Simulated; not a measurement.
# Na2Cd2Li6, a composed functional: a self-consistent calculation at fixed positions

Program: an electronic-structure code (development build), plane waves with its own PAW datasets. The cell is a known structure type with other elements put in, at an estimated volume. It was generated, and needn't be a real material.

## Input

Lengths are in Å, energies in eV and positions fractional. Keys for the starting density, mixing and convergence are left out.

```yaml
crystal:
  lattice:
    - [5.830952, 0.0, 0.0]
    - [-2.915476, 5.049759, 0.0]
    - [-2.915476, 1.683253, 5.493003]
  atoms:
    - { symbol: Na, position: [0.1449, 0.8551, 0.4347] }
    - { symbol: Na, position: [0.8551, 0.1449, 0.5653] }
    - { symbol: Cd, position: [0.3407, 0.6593, 0.0221] }
    - { symbol: Cd, position: [0.6593, 0.3407, 0.9779] }
    - { symbol: Li, position: [0.449, 0.9328, 0.2331] }
    - { symbol: Li, position: [0.0672, 0.2831, 0.2331] }
    - { symbol: Li, position: [0.7169, 0.551, 0.2331] }
    - { symbol: Li, position: [0.551, 0.0672, 0.7669] }
    - { symbol: Li, position: [0.9328, 0.7169, 0.7669] }
    - { symbol: Li, position: [0.2831, 0.449, 0.7669] }
kpoints:
  mp_grid: { grid: [4, 4, 4], shift: [0.0, 0.0, 0.5] }
magnetization:
  spin_polarized: false
scf:
  occupations: { method: fermi_dirac }
  lower_state_search: "off"
hamiltonian:
  pseudopotentials: { kind: paw }
  xc: { exchange: { rpw86: 0.24, b88: 0.76 }, correlation: pbe }
basis:
  ecutwfc: 420
```

## Result

- Free energy: -20765.7133 eV per cell, -2076.5713 eV per atom (its zero depends on the PAW datasets)
- Energy extrapolated to zero smearing: -20765.6694 eV per cell
- Valence electrons: 76
- k-points at the start of the run: 12
- Spin: not polarised

Electrons near each atom are the smooth valence density's integral over a sphere (radii in Å: Na 1.40, Cd 1.40, Li 1.40). The spheres may overlap, only waves up to 11 Å⁻¹ are summed, and the values aren't ionic charges.

| Atom | Electrons |
|---|---|
| Na 1 | 8.49 |
| Na 2 | 8.49 |
| Cd 3 | 19.09 |
| Cd 4 | 19.09 |
| Li 5 | 3.16 |
| Li 6 | 3.16 |
| Li 7 | 3.16 |
| Li 8 | 3.16 |
| Li 9 | 3.16 |
| Li 10 | 3.16 |

Long-wave Fourier components of the smooth valence density, as its integral over the cell times exp(-iG·r), in electrons:

| h k l | d, Å | Re | Im |
|---|---|---|---|
| 0 0 1 | 5.493 | 21.8 | 0.00 |
| 1 0 0 | 4.828 | -10.0 | 0.00 |
| 1 -1 -1 | 4.828 | -10.0 | 0.00 |
| 0 1 0 | 4.828 | -10.0 | 0.00 |
| 1 0 -1 | 4.306 | -18.6 | 0.00 |
| 0 1 1 | 4.306 | -18.6 | 0.00 |
| 1 -1 0 | 4.306 | -18.6 | 0.00 |
| 1 -1 -2 | 3.192 | -29.1 | 0.00 |
| 0 1 -1 | 3.192 | -29.1 | 0.00 |
| 1 0 1 | 3.192 | -29.1 | 0.00 |
| 1 1 0 | 2.916 | 34.2 | 0.00 |
| 1 -2 -1 | 2.916 | 34.2 | 0.00 |
| 2 -1 -1 | 2.916 | 34.2 | 0.00 |
| 0 1 2 | 2.760 | -8.61 | 0.00 |

This state isn't known to be the ground state.
